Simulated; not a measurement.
# Sr4H4Br4, PBE: a self-consistent calculation at fixed positions

Program: an electronic-structure code (development build), plane waves with its own PAW datasets. The cell is strained, with displaced atoms. It was generated, and needn't be a real material.

## Input

Lengths are in Å, energies in eV and positions fractional. Keys for the starting density, mixing and convergence are left out.

```yaml
crystal:
  lattice:
    - [4.181116, -0.016677, -7.246167]
    - [0.015409, 4.093763, 0.018724]
    - [4.293519, 0.047496, 7.311758]
  atoms:
    - { symbol: Sr, position: [0.414582, 0.504654, 0.574266] }
    - { symbol: Sr, position: [0.913245, 0.499681, 0.084898] }
    - { symbol: Sr, position: [0.327402, 0.017245, 0.167885] }
    - { symbol: Sr, position: [0.825657, 0.016338, 0.680067] }
    - { symbol: H, position: [0.990242, 0.027945, 0.984371] }
    - { symbol: H, position: [0.49459, 0.000452, 0.497788] }
    - { symbol: H, position: [0.252713, 0.52234, 0.247431] }
    - { symbol: H, position: [0.746492, 0.502024, 0.752685] }
    - { symbol: Br, position: [0.169652, 0.506296, 0.854931] }
    - { symbol: Br, position: [0.660903, 0.504886, 0.339331] }
    - { symbol: Br, position: [0.101789, 0.005378, 0.414991] }
    - { symbol: Br, position: [0.590303, 0.985293, 0.920107] }
kpoints:
  mp_grid: { grid: [3, 5, 3], shift: [0.0, 0.0, 0.5] }
magnetization:
  spin_polarized: false
scf:
  occupations: { method: fermi_dirac }
  lower_state_search: "off"
hamiltonian:
  pseudopotentials: { kind: paw }
  xc: pbe
basis:
  ecutwfc: 420
```

## Result

- Free energy: -25389.1459 eV per cell, -2115.7622 eV per atom (its zero depends on the PAW datasets)
- Energy extrapolated to zero smearing: -25389.1459 eV per cell
- Valence electrons: 72
- k-points at the start of the run: 23
- Spin: not polarised

Electrons near each atom are the smooth valence density's integral over a sphere (radii in Å: Sr 1.40, H 0.66, Br 1.40). The spheres may overlap, only waves up to 11 Å⁻¹ are summed, and the values aren't ionic charges.

| Atom | Electrons |
|---|---|
| Sr 1 | 8.07 |
| Sr 2 | 8.05 |
| Sr 3 | 8.07 |
| Sr 4 | 8.08 |
| H 5 | 0.69 |
| H 6 | 0.69 |
| H 7 | 0.69 |
| H 8 | 0.69 |
| Br 9 | 6.13 |
| Br 10 | 6.12 |
| Br 11 | 6.15 |
| Br 12 | 6.13 |

Long-wave Fourier components of the smooth valence density, as the integral over the cell of the density times exp(-iG·r), in electrons:

| h k l | d, Å | Re | Im |
|---|---|---|---|
| 0 0 1 | 7.373 | 0.93 | -0.63 |
| 1 0 -1 | 7.278 | 12.0 | 0.59 |
| 1 0 0 | 7.275 | -0.72 | -0.41 |
| 1 0 -2 | 4.239 | -1.17 | -1.74 |
| 1 0 1 | 4.237 | -0.04 | 0.83 |
| 2 0 -1 | 4.183 | 0.05 | 0.51 |
| 0 1 0 | 4.094 | -0.09 | -0.60 |
| 0 0 2 | 3.686 | 0.92 | -4.43 |
| 2 0 -2 | 3.639 | -15.5 | -0.94 |
| 2 0 0 | 3.637 | -2.22 | 5.30 |
| 0 1 1 | 3.595 | 0.04 | 0.78 |
| 1 -1 -1 | 3.582 | 1.66 | -4.00 |
| 1 1 0 | 3.570 | -0.02 | -0.79 |
| 1 -1 0 | 3.565 | 0.07 | 0.57 |

This state isn't known to be the ground state.
